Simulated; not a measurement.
# Ru, a composed functional: a self-consistent calculation at fixed positions

Program: an electronic-structure code (development build), plane waves with its own PAW datasets. The cell is a known structure type with other elements put in, at an estimated volume. It was generated, and needn't be a real material.

## Input

Lengths are in Å, energies in eV and positions fractional. Keys for the starting density, mixing and convergence are left out.

```yaml
crystal:
  lattice:
    - [0.0, 1.982538, 1.982538]
    - [1.982538, 0.0, 1.982538]
    - [1.982538, 1.982538, 0.0]
  atoms:
    - { symbol: Ru, position: [0.0, 0.0, 0.0], spin: 2.0 }
kpoints:
  mp_grid: { grid: [8, 8, 8], shift: [0, 0, 0] }
magnetization:
  spin_polarized: true
scf:
  occupations: { method: fermi_dirac, width: 0.0122 }
hamiltonian:
  pseudopotentials: { kind: paw }
  xc:
    exchange: hjs_pbesol
    correlation: pbesol
    exx: { coeff: 0.167, omega: 0.251 }
basis:
  ecutwfc: 420
```

## Result

- Free energy: -5828.4901 eV per cell, -5828.4901 eV per atom (its zero depends on the PAW datasets)
- Energy extrapolated to zero smearing: -5828.4897 eV per cell
- Valence electrons: 16
- k-points at the start of the run: 29
- Spin: collinear
- Total spin moment of the cell: about 0.0 μB

Electrons near each atom are the smooth valence density's integral over a sphere (radii in Å: Ru 1.40). The spheres may overlap, only waves up to 11 Å⁻¹ are summed, and the values aren't ionic charges. The spin moments are the program's own, from other spheres that don't overlap.

| Atom | Electrons | Spin moment, μB |
|---|---|---|
| Ru 1 | 15.03 | 0.03 |

Long-wave Fourier components of the smooth valence density, as its integral over the cell times exp(-iG·r), in electrons:

| h k l | d, Å | Re | Im |
|---|---|---|---|
| 0 0 1 | 2.289 | 7.01 | 0.00 |
| 0 1 0 | 2.289 | 7.01 | 0.00 |
| 1 0 0 | 2.289 | 7.01 | 0.00 |
| 1 1 1 | 2.289 | 7.01 | 0.00 |
| 0 1 1 | 1.982 | 5.63 | 0.00 |
| 1 0 1 | 1.982 | 5.63 | 0.00 |
| 1 1 0 | 1.982 | 5.63 | 0.00 |
| 0 1 -1 | 1.402 | 2.56 | 0.00 |
| 1 0 -1 | 1.402 | 2.56 | 0.00 |
| 1 1 2 | 1.402 | 2.56 | 0.00 |
| 1 2 1 | 1.402 | 2.56 | 0.00 |
| 1 -1 0 | 1.402 | 2.56 | 0.00 |
| 2 1 1 | 1.402 | 2.56 | 0.00 |
| 0 1 2 | 1.196 | 1.38 | 0.00 |

This state isn't known to be the ground state.
